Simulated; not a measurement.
# Mo2Ge4, r2SCAN: a self-consistent calculation at fixed positions

Program: an electronic-structure code (development build), plane waves with its own PAW datasets. The cell is a known structure type with other elements put in, then strained and with its atoms displaced. It was generated, and needn't be a real material.

## Input

Lengths are in Å, energies in eV and positions fractional. Keys for the starting density, mixing and convergence are left out.

```yaml
crystal:
  lattice:
    - [-0.079923, 3.320104, -0.037465]
    - [4.341719, -1.769849, 0.142066]
    - [-0.93518, 1.754606, -6.642091]
  atoms:
    - { symbol: Mo, position: [0.910591, 0.426291, 0.685795] }
    - { symbol: Mo, position: [0.179776, 0.640737, 0.302429] }
    - { symbol: Ge, position: [0.250165, 0.300298, 0.96548] }
    - { symbol: Ge, position: [0.866084, 0.695422, 0.022335] }
    - { symbol: Ge, position: [0.575543, 0.765546, 0.603883] }
    - { symbol: Ge, position: [0.385497, 0.174176, 0.383773] }
kpoints:
  mp_grid: { grid: [6, 4, 3], shift: [0.0, 0.5, 0.5] }
magnetization:
  spin_polarized: false
scf:
  occupations: { method: fermi_dirac }
  lower_state_search: "off"
hamiltonian:
  pseudopotentials: { kind: paw }
  xc: r2scan
basis:
  ecutwfc: 500
```

## Result

- Free energy: -27143.2207 eV per cell, -4523.8701 eV per atom (its zero depends on the PAW datasets)
- Energy extrapolated to zero smearing: -27143.1717 eV per cell
- Valence electrons: 84
- k-points at the start of the run: 36
- Spin: not polarised

Electrons near each atom are the smooth valence density's integral over a sphere (radii in Å: Mo 1.40, Ge 1.40). The spheres may overlap, only waves up to 11 Å⁻¹ are summed, and the values aren't ionic charges.

| Atom | Electrons |
|---|---|
| Mo 1 | 13.27 |
| Mo 2 | 13.14 |
| Ge 3 | 13.44 |
| Ge 4 | 13.61 |
| Ge 5 | 13.61 |
| Ge 6 | 13.34 |

Long-wave Fourier components of the smooth valence density, as its integral over the cell times exp(-iG·r), in electrons:

| h k l | d, Å | Re | Im |
|---|---|---|---|
| 0 0 1 | 6.594 | -3.32 | -0.12 |
| 0 1 0 | 4.243 | -16.7 | 4.52 |
| 0 1 -1 | 3.863 | -7.81 | 3.02 |
| 0 1 1 | 3.332 | -5.06 | -6.63 |
| 0 0 2 | 3.297 | 10.1 | 0.79 |
| 1 -1 1 | 3.109 | 3.62 | -4.10 |
| 1 -1 0 | 3.000 | 4.43 | -4.79 |
| 1 0 0 | 2.990 | 0.44 | -7.33 |
| 1 0 1 | 2.939 | 0.84 | 1.22 |
| 0 1 -2 | 2.834 | -14.5 | -5.26 |
| 1 -1 2 | 2.656 | 34.8 | -2.43 |
| 1 0 -1 | 2.548 | 25.8 | -1.63 |
| 1 -1 -1 | 2.463 | 22.2 | -6.97 |
| 1 0 2 | 2.457 | 17.5 | -1.91 |

This state isn't known to be the ground state.
